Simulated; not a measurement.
# S8Ba4Cd4, r2SCAN: a self-consistent calculation at fixed positions

Program: an electronic-structure code (development build), plane waves with its own PAW datasets. The cell is a slab in vacuum. It was generated, and needn't be a real material.

## Input

Lengths are in Å, energies in eV and positions fractional. Keys for the starting density, mixing and convergence are left out.

```yaml
crystal:
  lattice:
    - [7.251603, 0.0, 0.0]
    - [0.023581, -13.817648, 0.0]
    - [0.0, 0.0, 16.059256]
  atoms:
    - { symbol: S, position: [0.415179, 0.254289, 0.196336] }
    - { symbol: S, position: [0.067951, 0.761982, 0.060425] }
    - { symbol: S, position: [0.892809, 0.242911, 0.219031] }
    - { symbol: S, position: [0.589543, 0.74461, 0.051622] }
    - { symbol: Ba, position: [0.131168, 0.365095, 0.066852] }
    - { symbol: Ba, position: [0.381292, 0.865716, 0.201338] }
    - { symbol: Ba, position: [0.666917, 0.137159, 0.065369] }
    - { symbol: Ba, position: [0.861382, 0.63792, 0.198319] }
    - { symbol: S, position: [0.214889, 0.026901, 0.047738] }
    - { symbol: S, position: [0.252369, 0.535234, 0.185861] }
    - { symbol: S, position: [0.752026, 0.451179, 0.069891] }
    - { symbol: S, position: [0.743508, 0.977769, 0.202835] }
    - { symbol: Cd, position: [0.129498, 0.116759, 0.180563] }
    - { symbol: Cd, position: [0.370819, 0.614118, 0.068299] }
    - { symbol: Cd, position: [0.623905, 0.383839, 0.214554] }
    - { symbol: Cd, position: [0.863457, 0.880053, 0.05337] }
kpoints:
  mp_grid: { grid: [3, 2, 1], shift: [0.0, 0.5, 0.0] }
magnetization:
  spin_polarized: false
scf:
  occupations: { method: fermi_dirac, width: 0.0106 }
  lower_state_search: "off"
hamiltonian:
  pseudopotentials: { kind: paw }
  xc: r2scan
basis:
  ecutwfc: 500
```

## Result

- Free energy: -64189.8623 eV per cell, -4011.8664 eV per atom (its zero depends on the PAW datasets)
- Energy extrapolated to zero smearing: -64189.8623 eV per cell
- Valence electrons: 168
- k-points at the start of the run: 3
- Spin: not polarised

Electrons near each atom are the smooth valence density's integral over a sphere (radii in Å: S 1.32, Ba 1.40, Cd 1.40). The spheres may overlap, only waves up to 11 Å⁻¹ are summed, and the values aren't ionic charges.

| Atom | Electrons |
|---|---|
| S 1 | 5.30 |
| S 2 | 5.39 |
| S 3 | 5.22 |
| S 4 | 5.27 |
| Ba 5 | 7.32 |
| Ba 6 | 7.29 |
| Ba 7 | 7.29 |
| Ba 8 | 7.30 |
| S 9 | 5.13 |
| S 10 | 5.30 |
| S 11 | 5.19 |
| S 12 | 5.16 |
| Cd 13 | 18.62 |
| Cd 14 | 18.74 |
| Cd 15 | 18.64 |
| Cd 16 | 18.75 |

Long-wave Fourier components of the smooth valence density, as its integral over the cell times exp(-iG·r), in electrons:

| h k l | d, Å | Re | Im |
|---|---|---|---|
| 0 0 1 | 16.059 | 102 | -108 |
| 0 1 0 | 13.818 | 0.23 | -0.66 |
| 0 1 1 | 10.474 | -11.1 | 16.6 |
| 0 1 -1 | 10.474 | 16.9 | 11.6 |
| 0 0 2 | 8.030 | -5.55 | -97.6 |
| 1 0 0 | 7.252 | 0.57 | 3.28 |
| 0 1 2 | 6.942 | 6.71 | 33.2 |
| 0 1 -2 | 6.942 | 3.43 | 34.2 |
| 0 2 0 | 6.909 | 1.39 | 0.94 |
| 1 0 1 | 6.609 | 6.16 | 1.58 |
| 1 0 -1 | 6.609 | 1.72 | -3.19 |
| 1 1 0 | 6.426 | 26.1 | 0.88 |
| 1 -1 0 | 6.417 | 25.6 | 2.33 |
| 0 2 1 | 6.346 | 1.42 | -2.99 |

This state isn't known to be the ground state.
